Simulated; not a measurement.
# CoC2N2S2, PBE: a self-consistent calculation at fixed positions

Program: an electronic-structure code (development build), plane waves with its own PAW datasets. The cell is a slab in vacuum. It was generated, and needn't be a real material.

## Input

Lengths are in Å, energies in eV and positions fractional. Keys for the starting density, mixing and convergence are left out.

```yaml
crystal:
  lattice:
    - [7.256302, 0.0, 0.0]
    - [-2.914822, 6.550088, 0.0]
    - [0.0, 0.0, 12.545488]
  atoms:
    - { symbol: Co, position: [0.926643, 0.90487, 0.047021] }
    - { symbol: C, position: [0.436075, 0.188358, 0.059737] }
    - { symbol: C, position: [0.413003, 0.620358, 0.035255] }
    - { symbol: "N", position: [0.52647, 0.295643, 0.131814] }
    - { symbol: "N", position: [0.01961, 0.115648, 0.170024] }
    - { symbol: S, position: [0.986605, 0.647164, 0.164409] }
    - { symbol: S, position: [0.565126, 0.767743, 0.130862] }
kpoints:
  mp_grid: { grid: [3, 3, 1], shift: [0.0, 0.0, 0.0] }
magnetization:
  spin_polarized: false
scf:
  occupations: { method: fermi_dirac }
  lower_state_search: "off"
hamiltonian:
  pseudopotentials: { kind: paw }
  xc: pbe
basis:
  ecutwfc: 420
```

## Result

- Free energy: -8183.3861 eV per cell, -1169.0552 eV per atom (its zero depends on the PAW datasets)
- Energy extrapolated to zero smearing: -8183.1327 eV per cell
- Valence electrons: 47
- k-points at the start of the run: 5
- Spin: not polarised

Electrons near each atom are the smooth valence density's integral over a sphere (radii in Å: Co 1.39, C 1.06, N 1.02, S 1.32). The spheres may overlap, only waves up to 11 Å⁻¹ are summed, and the values aren't ionic charges.

| Atom | Electrons |
|---|---|
| Co 1 | 15.95 |
| C 2 | 4.29 |
| C 3 | 3.38 |
| N 4 | 5.12 |
| N 5 | 4.13 |
| S 6 | 4.78 |
| S 7 | 5.41 |

Long-wave Fourier components of the smooth valence density, as its integral over the cell times exp(-iG·r), in electrons:

| h k l | d, Å | Re | Im |
|---|---|---|---|
| 0 0 1 | 12.546 | 35.6 | -24.2 |
| 1 0 0 | 6.630 | 7.95 | 6.18 |
| 0 1 0 | 6.550 | 11.2 | 9.10 |
| 0 0 2 | 6.273 | 13.1 | -30.2 |
| 1 -1 0 | 6.048 | 19.2 | -3.96 |
| 1 0 1 | 5.861 | 8.79 | 1.38 |
| 1 0 -1 | 5.861 | 2.84 | 8.90 |
| 0 1 1 | 5.806 | 13.1 | 4.59 |
| 0 1 -1 | 5.806 | 7.71 | 11.8 |
| 1 -1 1 | 5.448 | 14.3 | -9.97 |
| 1 -1 -1 | 5.448 | 19.4 | 4.22 |
| 1 0 2 | 4.556 | 7.22 | -0.67 |
| 1 0 -2 | 4.556 | -1.66 | 6.35 |
| 0 1 2 | 4.530 | 12.4 | 0.16 |

This state isn't known to be the ground state.
